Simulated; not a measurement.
# Hg4Pd2, PBE0: a self-consistent calculation at fixed positions

Program: an electronic-structure code (development build), plane waves with its own PAW datasets. The cell is a known structure type with other elements put in, at an estimated volume. It was generated, and needn't be a real material.

## Input

Lengths are in Å, energies in eV and positions fractional. Keys for the starting density, mixing and convergence are left out.

```yaml
crystal:
  lattice:
    - [-2.304805, 3.595476, 3.9575]
    - [4.609609, 0.0, 0.0]
    - [2.304805, 3.595476, -3.9575]
  atoms:
    - { symbol: Hg, position: [0.215, 0.16, 0.895] }
    - { symbol: Hg, position: [0.605, 0.16, 0.285] }
    - { symbol: Hg, position: [0.785, 0.84, 0.105] }
    - { symbol: Hg, position: [0.395, 0.84, 0.715] }
    - { symbol: Pd, position: [0.8, 0.55, 0.7] }
    - { symbol: Pd, position: [0.2, 0.45, 0.3] }
kpoints:
  mp_grid: { grid: [2, 3, 2], shift: [0, 0, 0] }
magnetization:
  spin_polarized: false
scf:
  occupations: { method: fermi_dirac, width: 0.0224 }
hamiltonian:
  pseudopotentials: { kind: paw }
  xc: pbe0
basis:
  ecutwfc: 420
```

## Result

The hybrid ran on the mesh above. Its free energy and density were then corrected to a 4×5×4 mesh, by adding the change that a PBE run showed between the two meshes.

- Free energy: -69203.3974 eV per cell, -11533.8996 eV per atom (its zero depends on the PAW datasets)
- Valence electrons: 116
- k-points at the start of the run: 6
- Spin: not polarised

Electrons near each atom are the smooth valence density's integral over a sphere (radii in Å: Hg 1.40, Pd 1.40). The spheres may overlap, only waves up to 11 Å⁻¹ are summed, and the values aren't ionic charges.

| Atom | Electrons |
|---|---|
| Hg 1 | 18.65 |
| Hg 2 | 18.65 |
| Hg 3 | 18.65 |
| Hg 4 | 18.65 |
| Pd 5 | 17.01 |
| Pd 6 | 17.01 |

Long-wave Fourier components of the smooth valence density, as its integral over the cell times exp(-iG·r), in electrons:

| h k l | d, Å | Re | Im |
|---|---|---|---|
| 0 0 1 | 5.322 | 9.74 | 0.00 |
| 1 0 0 | 5.322 | -9.74 | 0.00 |
| 0 1 0 | 3.983 | 5.68 | 0.00 |
| 1 -1 -1 | 3.983 | 5.69 | 0.00 |
| 1 0 -1 | 3.958 | -3.00 | 0.00 |
| 1 0 1 | 3.595 | 17.3 | 0.00 |
| 0 1 -1 | 2.771 | 27.1 | 0.00 |
| 1 1 0 | 2.771 | -27.1 | 0.00 |
| 1 -1 -2 | 2.771 | 27.1 | 0.00 |
| 2 -1 -1 | 2.771 | -27.1 | 0.00 |
| 0 1 2 | 2.669 | 38.6 | 0.00 |
| 1 1 1 | 2.669 | 38.6 | 0.00 |
| 1 -1 1 | 2.669 | 38.6 | 0.00 |
| 2 -1 0 | 2.669 | 38.6 | 0.00 |

This state isn't known to be the ground state.
